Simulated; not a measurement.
# Li2TiC2O6, PBE: a self-consistent calculation at fixed positions

Program: an electronic-structure code (development build), plane waves with its own PAW datasets. The cell is a known structure type with other elements put in, at an estimated volume. It was generated, and needn't be a real material.

## Input

Lengths are in Å, energies in eV and positions fractional. Keys for the starting density, mixing and convergence are left out.

```yaml
crystal:
  lattice:
    - [2.35074637, 4.07161134, 0.0]
    - [-2.35074637, 4.07161134, 0.0]
    - [0.0, -2.71440452, 5.20339206]
  atoms:
    - { symbol: Li, position: [0.20144, 0.20144, 0.60432] }
    - { symbol: Li, position: [0.79856, 0.79856, 0.39568] }
    - { symbol: Ti, position: [0.0, 0.0, 0.0], spin: 1.0 }
    - { symbol: C, position: [0.59049, 0.59049, 0.77147] }
    - { symbol: C, position: [0.40951, 0.40951, 0.22853] }
    - { symbol: O, position: [0.79945, 0.29894, 0.76823] }
    - { symbol: O, position: [0.66984, 0.79945, 0.76823] }
    - { symbol: O, position: [0.29894, 0.66984, 0.76823] }
    - { symbol: O, position: [0.20055, 0.70106, 0.23177] }
    - { symbol: O, position: [0.33016, 0.20055, 0.23177] }
    - { symbol: O, position: [0.70106, 0.33016, 0.23177] }
kpoints:
  mp_grid: { grid: [5, 5, 4], shift: [0.0, 0.0, 0.5] }
magnetization:
  spin_polarized: true
scf:
  occupations: { method: fermi_dirac, width: 0.0177 }
hamiltonian:
  pseudopotentials: { kind: paw }
  xc: pbe
basis:
  ecutwfc: 420
```

## Result

- Free energy: -6817.1282 eV per cell, -619.7389 eV per atom (its zero depends on the PAW datasets)
- Energy extrapolated to zero smearing: -6817.1261 eV per cell
- Valence electrons: 62
- k-points at the start of the run: 50
- Spin: collinear
- Total spin moment of the cell: about 1.9 μB

Electrons near each atom are the smooth valence density's integral over a sphere (radii in Å: Li 1.40, Ti 1.40, C 1.06, O 0.95). The spheres may overlap, only waves up to 11 Å⁻¹ are summed, and the values aren't ionic charges. The spin moments are the program's own, from other spheres that don't overlap.

| Atom | Electrons | Spin moment, μB |
|---|---|---|
| Li 1 | 2.67 | 0.01 |
| Li 2 | 2.67 | 0.01 |
| Ti 3 | 12.06 | 1.02 |
| C 4 | 6.86 | 0.05 |
| C 5 | 6.86 | 0.05 |
| O 6 | 6.15 | 0.00 |
| O 7 | 6.15 | 0.01 |
| O 8 | 6.15 | 0.00 |
| O 9 | 6.15 | 0.00 |
| O 10 | 6.15 | 0.01 |
| O 11 | 6.15 | 0.00 |

Long-wave Fourier components of the smooth valence density, as its integral over the cell times exp(-iG·r), in electrons:

| h k l | d, Å | Re | Im |
|---|---|---|---|
| 0 0 1 | 5.203 | 10.7 | 0.00 |
| 0 1 0 | 3.940 | 0.78 | 0.00 |
| 1 0 0 | 3.940 | 0.77 | 0.00 |
| 1 1 -1 | 3.940 | 0.79 | 0.00 |
| 0 1 -1 | 3.610 | 15.2 | 0.00 |
| 1 1 0 | 3.610 | 15.2 | 0.00 |
| 1 0 -1 | 3.610 | 15.2 | 0.00 |
| 1 1 -2 | 2.817 | -2.11 | 0.00 |
| 0 1 1 | 2.817 | -2.16 | 0.00 |
| 1 0 1 | 2.817 | -2.18 | 0.00 |
| 0 0 2 | 2.602 | -19.8 | 0.00 |
| 1 1 1 | 2.478 | 17.8 | 0.00 |
| 0 1 -2 | 2.478 | 17.9 | 0.00 |
| 1 0 -2 | 2.478 | 17.9 | 0.00 |

This state isn't known to be the ground state.
